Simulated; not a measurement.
# Hf3P3Na3, PBE: a self-consistent calculation at fixed positions

Program: an electronic-structure code (development build), plane waves with its own PAW datasets. The cell is a known structure type with other elements put in, at an estimated volume. It was generated, and needn't be a real material.

## Input

Lengths are in Å, energies in eV and positions fractional. Keys for the starting density, mixing and convergence are left out.

```yaml
crystal:
  lattice:
    - [3.610827, 6.254134, 0.0]
    - [-3.610827, 6.254134, 0.0]
    - [0.0, 0.0, 4.252953]
  atoms:
    - { symbol: Hf, position: [0.58525, 0.41475, 0.5] }
    - { symbol: Hf, position: [0.41475, 0.0, 0.5] }
    - { symbol: Hf, position: [0.0, 0.58525, 0.5] }
    - { symbol: P, position: [0.33333, 0.33334, 0.0] }
    - { symbol: P, position: [0.66667, 0.66666, 0.0] }
    - { symbol: Na, position: [0.238, 0.762, 0.0] }
    - { symbol: Na, position: [0.762, 0.0, 0.0] }
    - { symbol: Na, position: [0.0, 0.238, 0.0] }
    - { symbol: P, position: [0.0, 0.0, 0.5] }
kpoints:
  mp_grid: { grid: [3, 3, 4], shift: [0.0, 0.0, 0.0] }
magnetization:
  spin_polarized: false
scf:
  occupations: { method: fermi_dirac }
  lower_state_search: "off"
hamiltonian:
  pseudopotentials: { kind: paw }
  xc: pbe
basis:
  ecutwfc: 420
```

## Result

- Free energy: -53890.8806 eV per cell, -5987.8756 eV per atom (its zero depends on the PAW datasets)
- Energy extrapolated to zero smearing: -53890.7465 eV per cell
- Valence electrons: 120
- k-points at the start of the run: 9
- Spin: not polarised

Electrons near each atom are the smooth valence density's integral over a sphere (radii in Å: Hf 1.40, P 1.39, Na 1.40). The spheres may overlap, only waves up to 11 Å⁻¹ are summed, and the values aren't ionic charges.

| Atom | Electrons |
|---|---|
| Hf 1 | 23.65 |
| Hf 2 | 23.65 |
| Hf 3 | 23.65 |
| P 4 | 4.36 |
| P 5 | 4.36 |
| Na 6 | 8.52 |
| Na 7 | 8.52 |
| Na 8 | 8.52 |
| P 9 | 4.42 |

Long-wave Fourier components of the smooth valence density, as its integral over the cell times exp(-iG·r), in electrons:

| h k l | d, Å | Re | Im |
|---|---|---|---|
| 0 1 0 | 6.254 | -7.24 | 0.00 |
| 1 0 0 | 6.254 | -7.24 | 0.00 |
| 1 1 0 | 6.254 | -7.24 | 0.00 |
| 0 0 1 | 4.253 | -36.7 | 0.00 |
| 1 -1 0 | 3.611 | -22.3 | -23.3 |
| 1 2 0 | 3.611 | -22.3 | -23.3 |
| 2 1 0 | 3.611 | -22.3 | 23.3 |
| 0 1 1 | 3.517 | 17.0 | 0.00 |
| 0 1 -1 | 3.517 | 17.0 | 0.00 |
| 1 0 1 | 3.517 | 17.0 | 0.00 |
| 1 0 -1 | 3.517 | 17.0 | 0.00 |
| 1 1 1 | 3.517 | 17.0 | 0.00 |
| 1 1 -1 | 3.517 | 17.0 | 0.00 |
| 0 2 0 | 3.127 | 28.1 | 0.00 |

This state isn't known to be the ground state.
